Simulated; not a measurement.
# Ir4Se8, r2SCAN: a self-consistent calculation at fixed positions

Program: an electronic-structure code (development build), plane waves with its own PAW datasets. The cell is a known structure type with other elements put in, then strained and with its atoms displaced. It was generated, and needn't be a real material.

## Input

Lengths are in Å, energies in eV and positions fractional. Keys for the starting density, mixing and convergence are left out.

```yaml
crystal:
  lattice:
    - [5.836839, 0.000708, 0.009038]
    - [0.000708, 5.850842, -0.002867]
    - [0.009038, -0.002867, 5.836416]
  atoms:
    - { symbol: Ir, position: [0.96115, 0.992358, 0.005161] }
    - { symbol: Ir, position: [0.538642, 0.020652, 0.479557] }
    - { symbol: Ir, position: [0.496683, 0.48085, 0.000949] }
    - { symbol: Ir, position: [0.979303, 0.469383, 0.488869] }
    - { symbol: Se, position: [0.394359, 0.393695, 0.366354] }
    - { symbol: Se, position: [0.086721, 0.646782, 0.88521] }
    - { symbol: Se, position: [0.857465, 0.129859, 0.607222] }
    - { symbol: Se, position: [0.594153, 0.856203, 0.087007] }
    - { symbol: Se, position: [0.603821, 0.630837, 0.610712] }
    - { symbol: Se, position: [0.873107, 0.363094, 0.159667] }
    - { symbol: Se, position: [0.113038, 0.885274, 0.383073] }
    - { symbol: Se, position: [0.448283, 0.082087, 0.859809] }
kpoints:
  mp_grid: { grid: [3, 3, 3], shift: [0.5, 0.5, 0.5] }
magnetization:
  spin_polarized: false
scf:
  occupations: { method: fermi_dirac }
  lower_state_search: "off"
hamiltonian:
  pseudopotentials: { kind: paw }
  xc: r2scan
basis:
  ecutwfc: 500
```

## Result

- Free energy: -91615.8854 eV per cell, -7634.6571 eV per atom (its zero depends on the PAW datasets)
- Energy extrapolated to zero smearing: -91615.7715 eV per cell
- Valence electrons: 196
- k-points at the start of the run: 14
- Spin: not polarised

Electrons near each atom are the smooth valence density's integral over a sphere (radii in Å: Ir 1.40, Se 1.40). The spheres may overlap, only waves up to 11 Å⁻¹ are summed, and the values aren't ionic charges.

| Atom | Electrons |
|---|---|
| Ir 1 | 16.43 |
| Ir 2 | 16.73 |
| Ir 3 | 16.42 |
| Ir 4 | 16.66 |
| Se 5 | 15.55 |
| Se 6 | 15.36 |
| Se 7 | 16.06 |
| Se 8 | 15.93 |
| Se 9 | 15.42 |
| Se 10 | 15.79 |
| Se 11 | 15.25 |
| Se 12 | 15.76 |

Long-wave Fourier components of the smooth valence density, as its integral over the cell times exp(-iG·r), in electrons:

| h k l | d, Å | Re | Im |
|---|---|---|---|
| 0 1 0 | 5.851 | 3.12 | -0.40 |
| 1 0 0 | 5.837 | -5.98 | 16.4 |
| 0 0 1 | 5.836 | -2.30 | -4.60 |
| 0 1 -1 | 4.134 | 8.53 | 3.01 |
| 1 0 1 | 4.133 | -6.39 | -5.06 |
| 1 1 0 | 4.133 | 5.74 | 5.40 |
| 1 -1 0 | 4.132 | -8.98 | 4.77 |
| 0 1 1 | 4.130 | -2.73 | 15.4 |
| 1 0 -1 | 4.121 | -0.30 | 3.52 |
| 1 -1 1 | 3.377 | 7.67 | -5.79 |
| 1 1 1 | 3.375 | -0.29 | 0.63 |
| 1 1 -1 | 3.370 | 10.1 | 10.6 |
| 1 -1 -1 | 3.368 | 7.10 | 3.30 |
| 0 2 0 | 2.925 | 38.6 | 5.60 |

This state isn't known to be the ground state.
